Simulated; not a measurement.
# Se6Ge2N2, revPBE: a self-consistent calculation at fixed positions

Program: an electronic-structure code (development build), plane waves with its own PAW datasets. The cell is a known structure type with other elements put in, at an estimated volume, with no exact symmetry. It was generated, and needn't be a real material.

## Input

Lengths are in Å, energies in eV and positions fractional. Keys for the starting density, mixing and convergence are left out.

```yaml
crystal:
  lattice:
    - [6.38201406, -0.00284133, 0.00401647]
    - [-0.00284133, 6.3633514, -0.0086606]
    - [0.00299775, -0.00646476, 4.74539521]
  atoms:
    - { symbol: Se, position: [0.190783, 0.696868, 0.066136] }
    - { symbol: Se, position: [0.697843, 0.793319, 0.934819] }
    - { symbol: Se, position: [0.793084, 0.291971, 0.068039] }
    - { symbol: Se, position: [0.27824, 0.189464, 0.939385] }
    - { symbol: Ge, position: [0.016232, 0.491207, 0.54488] }
    - { symbol: Ge, position: [0.486596, 0.009584, 0.465139] }
    - { symbol: Se, position: [0.982866, 0.999263, 0.508881] }
    - { symbol: Se, position: [0.48559, 0.491171, 0.473774] }
    - { symbol: "N", position: [0.985115, 0.98231, 0.994178] }
    - { symbol: "N", position: [0.496614, 0.502751, 0.995347] }
kpoints:
  mp_grid: { grid: [3, 3, 4], shift: [0.0, 0.5, 0.0] }
magnetization:
  spin_polarized: false
scf:
  occupations: { method: methfessel_paxton, width: 0.0206 }
  lower_state_search: "off"
hamiltonian:
  pseudopotentials: { kind: paw }
  xc: revpbe
total_charge: -2
basis:
  ecutwfc: 420
```

## Result

- Free energy: -42180.7968 eV per cell, -4218.0797 eV per atom (its zero depends on the PAW datasets)
- Energy extrapolated to zero smearing: -42180.7967 eV per cell
- Valence electrons: 136
- k-points at the start of the run: 19
- Spin: not polarised

Electrons near each atom are the smooth valence density's integral over a sphere (radii in Å: Se 1.40, Ge 1.40, N 1.02). The spheres may overlap, only waves up to 11 Å⁻¹ are summed, and the values aren't ionic charges.

| Atom | Electrons |
|---|---|
| Se 1 | 14.94 |
| Se 2 | 14.96 |
| Se 3 | 14.92 |
| Se 4 | 14.93 |
| Ge 5 | 12.47 |
| Ge 6 | 12.45 |
| Se 7 | 14.95 |
| Se 8 | 14.94 |
| N 9 | 4.61 |
| N 10 | 4.56 |

Long-wave Fourier components of the smooth valence density, as its integral over the cell times exp(-iG·r), in electrons:

| h k l | d, Å | Re | Im |
|---|---|---|---|
| 1 0 0 | 6.382 | 1.85 | -1.83 |
| 0 1 0 | 6.363 | 0.73 | -1.40 |
| 0 0 1 | 4.745 | 8.48 | -1.11 |
| 1 -1 0 | 4.508 | 7.55 | 2.11 |
| 1 1 0 | 4.504 | 6.67 | 2.95 |
| 1 0 1 | 3.810 | 1.45 | 4.21 |
| 0 1 -1 | 3.809 | 1.12 | -0.95 |
| 1 0 -1 | 3.806 | 1.47 | -0.76 |
| 0 1 1 | 3.799 | -0.50 | 5.73 |
| 1 -1 1 | 3.273 | -1.08 | 13.5 |
| 1 1 -1 | 3.269 | -2.02 | 14.2 |
| 1 1 1 | 3.265 | 1.36 | -21.5 |
| 1 -1 -1 | 3.264 | 1.36 | -16.7 |
| 2 0 0 | 3.191 | 10.8 | 0.10 |

This state isn't known to be the ground state.
